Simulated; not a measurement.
# S2Be2Cu2, PBE0: a self-consistent calculation at fixed positions

Program: an electronic-structure code (development build), plane waves with its own PAW datasets. The cell is a known structure type with other elements put in, at an estimated volume. It was generated, and needn't be a real material.

## Input

Lengths are in Å, energies in eV and positions fractional. Keys for the starting density, mixing and convergence are left out.

```yaml
crystal:
  lattice:
    - [3.65051356, 0.0, 0.0]
    - [0.0, 3.65051356, 0.0]
    - [0.0, 0.0, 6.07231819]
  atoms:
    - { symbol: S, position: [0.25, 0.25, 0.723] }
    - { symbol: S, position: [0.75, 0.75, 0.277] }
    - { symbol: Be, position: [0.25, 0.25, 0.151] }
    - { symbol: Be, position: [0.75, 0.75, 0.849] }
    - { symbol: Cu, position: [0.75, 0.25, 0.5], spin: 1.0 }
    - { symbol: Cu, position: [0.25, 0.75, 0.5], spin: 1.0 }
kpoints:
  mp_grid: { grid: [3, 3, 2], shift: [0, 0, 0] }
magnetization:
  spin_polarized: true
scf:
  occupations: { method: fermi_dirac }
hamiltonian:
  pseudopotentials: { kind: paw }
  xc: pbe0
basis:
  ecutwfc: 420
```

## Result

The hybrid ran on the mesh above. Its free energy and density were then corrected to a 5×5×3 mesh, by adding the change that a PBE run showed between the two meshes.

- Free energy: -15236.4697 eV per cell, -2539.4116 eV per atom (its zero depends on the PAW datasets)
- Valence electrons: 54
- k-points at the start of the run: 6
- Spin: collinear
- Total spin moment of the cell: about 0.2 μB

Electrons near each atom are the smooth valence density's integral over a sphere (radii in Å: S 1.32, Be 1.31, Cu 1.40). The spheres may overlap, only waves up to 11 Å⁻¹ are summed, and the values aren't ionic charges. The spin moments are the program's own, from other spheres that don't overlap.

| Atom | Electrons | Spin moment, μB |
|---|---|---|
| S 1 | 5.55 | 0.00 |
| S 2 | 5.55 | 0.00 |
| Be 3 | 1.27 | 0.06 |
| Be 4 | 1.27 | 0.06 |
| Cu 5 | 19.24 | 0.01 |
| Cu 6 | 19.24 | 0.01 |

Long-wave Fourier components of the smooth valence density, as its integral over the cell times exp(-iG·r), in electrons:

| h k l | d, Å | Re | Im |
|---|---|---|---|
| 0 0 1 | 6.072 | -35.3 | 0.00 |
| 0 1 1 | 3.129 | 4.69 | 0.00 |
| 0 1 -1 | 3.129 | -4.69 | 0.00 |
| 1 0 1 | 3.129 | 4.69 | 0.00 |
| 1 0 -1 | 3.129 | -4.69 | 0.00 |
| 0 0 2 | 3.036 | 24.0 | 0.00 |
| 1 1 0 | 2.581 | 22.9 | 0.00 |
| 1 -1 0 | 2.581 | -22.9 | 0.00 |
| 1 1 1 | 2.376 | -25.4 | 0.00 |
| 1 1 -1 | 2.376 | -25.4 | 0.00 |
| 1 -1 1 | 2.376 | 25.4 | 0.00 |
| 1 -1 -1 | 2.376 | 25.4 | 0.00 |
| 0 1 2 | 2.334 | -1.05 | 0.00 |
| 0 1 -2 | 2.334 | 1.05 | 0.00 |

This state isn't known to be the ground state.
